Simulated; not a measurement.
# V2F6, r2SCAN: a self-consistent calculation at fixed positions

Program: an electronic-structure code (development build), plane waves with its own PAW datasets. The cell is strained, with displaced atoms. It was generated, and needn't be a real material.

## Input

Lengths are in Å, energies in eV and positions fractional. Keys for the starting density, mixing and convergence are left out.

```yaml
crystal:
  lattice:
    - [5.383318, -0.137694, 0.089984]
    - [-2.810906, 4.536683, 0.053625]
    - [-2.653415, 1.656822, 4.544415]
  atoms:
    - { symbol: V, position: [0.006102, 0.998529, 0.004216] }
    - { symbol: V, position: [0.491784, 0.486675, 0.502133] }
    - { symbol: F, position: [0.641549, 0.751572, 0.751731] }
    - { symbol: F, position: [0.258941, 0.160161, 0.747196] }
    - { symbol: F, position: [0.847708, 0.353506, 0.747168] }
    - { symbol: F, position: [0.34865, 0.25657, 0.252483] }
    - { symbol: F, position: [0.754052, 0.847067, 0.245216] }
    - { symbol: F, position: [0.146391, 0.648127, 0.252459] }
kpoints:
  mp_grid: { grid: [4, 4, 4], shift: [0.0, 0.0, 0.5] }
magnetization:
  spin_polarized: false
scf:
  occupations: { method: cold, width: 0.1285 }
  lower_state_search: "off"
hamiltonian:
  pseudopotentials: { kind: paw }
  xc: r2scan
basis:
  ecutwfc: 500
```

## Result

- Free energy: -10698.3381 eV per cell, -1337.2923 eV per atom (its zero depends on the PAW datasets)
- Energy extrapolated to zero smearing: -10698.3322 eV per cell
- Valence electrons: 68
- k-points at the start of the run: 32
- Spin: not polarised

Electrons near each atom are the smooth valence density's integral over a sphere (radii in Å: V 1.40, F 0.96). The spheres may overlap, only waves up to 11 Å⁻¹ are summed, and the values aren't ionic charges.

| Atom | Electrons |
|---|---|
| V 1 | 12.53 |
| V 2 | 12.80 |
| F 3 | 6.73 |
| F 4 | 6.79 |
| F 5 | 6.73 |
| F 6 | 6.75 |
| F 7 | 6.77 |
| F 8 | 6.73 |

Long-wave Fourier components of the smooth valence density, as its integral over the cell times exp(-iG·r), in electrons:

| h k l | d, Å | Re | Im |
|---|---|---|---|
| 0 0 1 | 4.551 | -0.17 | -0.12 |
| 1 -1 -1 | 4.448 | 0.45 | 0.82 |
| 1 0 0 | 4.341 | -0.35 | -0.92 |
| 0 1 0 | 4.184 | -0.79 | -0.80 |
| 1 -1 0 | 3.894 | 26.4 | -0.65 |
| 0 1 1 | 3.813 | 26.4 | 0.93 |
| 1 0 -1 | 3.669 | 25.5 | 1.87 |
| 1 0 1 | 2.791 | 9.02 | -0.71 |
| 1 -1 -2 | 2.756 | 8.72 | 0.08 |
| 2 -1 -1 | 2.688 | 1.36 | 0.46 |
| 1 -2 -1 | 2.663 | 2.36 | -2.12 |
| 0 1 -1 | 2.654 | 8.61 | 1.35 |
| 1 1 0 | 2.545 | 1.21 | 1.32 |
| 0 1 2 | 2.377 | 0.48 | -0.85 |

This state isn't known to be the ground state.
